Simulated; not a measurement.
# N4Be4Ca2, r2SCAN: a self-consistent calculation at fixed positions

Program: an electronic-structure code (development build), plane waves with its own PAW datasets. The cell matches entry 1535033 of the Crystallography Open Database, at 1.037 times its volume per atom.

## Input

Lengths are in Å, energies in eV and positions fractional. Keys for the starting density, mixing and convergence are left out.

```yaml
crystal:
  lattice:
    - [-2.81423, 2.81423, 3.481266]
    - [2.81423, -2.81423, 3.481266]
    - [2.81423, 2.81423, -3.481266]
  atoms:
    - { symbol: "N", position: [0.3312, 0.8312, 0.1624] }
    - { symbol: "N", position: [0.8312, 0.6688, 0.5] }
    - { symbol: "N", position: [0.6688, 0.1688, 0.8376] }
    - { symbol: "N", position: [0.1688, 0.3312, 0.5] }
    - { symbol: Be, position: [0.8794, 0.3794, 0.2588] }
    - { symbol: Be, position: [0.3794, 0.1206, 0.5] }
    - { symbol: Be, position: [0.1206, 0.6206, 0.7412] }
    - { symbol: Be, position: [0.6206, 0.8794, 0.5] }
    - { symbol: Ca, position: [0.25, 0.25, 0.0] }
    - { symbol: Ca, position: [0.75, 0.75, 0.0] }
kpoints:
  mp_grid: { grid: [4, 4, 5], shift: [0.0, 0.0, 0.5] }
magnetization:
  spin_polarized: false
scf:
  occupations: { method: gaussian, width: 0.176 }
  lower_state_search: "off"
hamiltonian:
  pseudopotentials: { kind: paw }
  xc: r2scan
basis:
  ecutwfc: 500
```

## Result

- Free energy: -5568.4464 eV per cell, -556.8446 eV per atom (its zero depends on the PAW datasets)
- Energy extrapolated to zero smearing: -5568.4464 eV per cell
- Valence electrons: 48
- k-points at the start of the run: 27
- Spin: not polarised

Electrons near each atom are the smooth valence density's integral over a sphere (radii in Å: N 1.02, Be 1.31, Ca 1.40). The spheres may overlap, only waves up to 11 Å⁻¹ are summed, and the values aren't ionic charges.

| Atom | Electrons |
|---|---|
| N 1 | 5.08 |
| N 2 | 5.08 |
| N 3 | 5.08 |
| N 4 | 5.08 |
| Be 5 | 3.75 |
| Be 6 | 3.75 |
| Be 7 | 3.75 |
| Be 8 | 3.75 |
| Ca 9 | 8.47 |
| Ca 10 | 8.47 |

Long-wave Fourier components of the smooth valence density, as its integral over the cell times exp(-iG·r), in electrons:

| h k l | d, Å | Re | Im |
|---|---|---|---|
| 0 0 1 | 3.980 | 7.72 | 0.00 |
| 1 -1 0 | 3.980 | 7.72 | 0.00 |
| 1 1 -1 | 3.481 | 6.48 | 0.00 |
| 1 -1 1 | 2.814 | 3.67 | 0.00 |
| 1 -1 -1 | 2.814 | 3.67 | 0.00 |
| 0 2 -1 | 2.620 | -13.8 | 0.00 |
| 1 1 0 | 2.620 | -13.8 | 0.00 |
| 1 1 -2 | 2.620 | -13.8 | 0.00 |
| 2 0 -1 | 2.620 | -13.8 | 0.00 |
| 0 1 1 | 2.367 | 7.61 | 0.00 |
| 0 1 -2 | 2.367 | -7.61 | 0.00 |
| 1 0 1 | 2.367 | -7.61 | 0.00 |
| 1 0 -2 | 2.367 | 7.61 | 0.00 |
| 1 -2 0 | 2.367 | -7.61 | 0.00 |

This state isn't known to be the ground state.
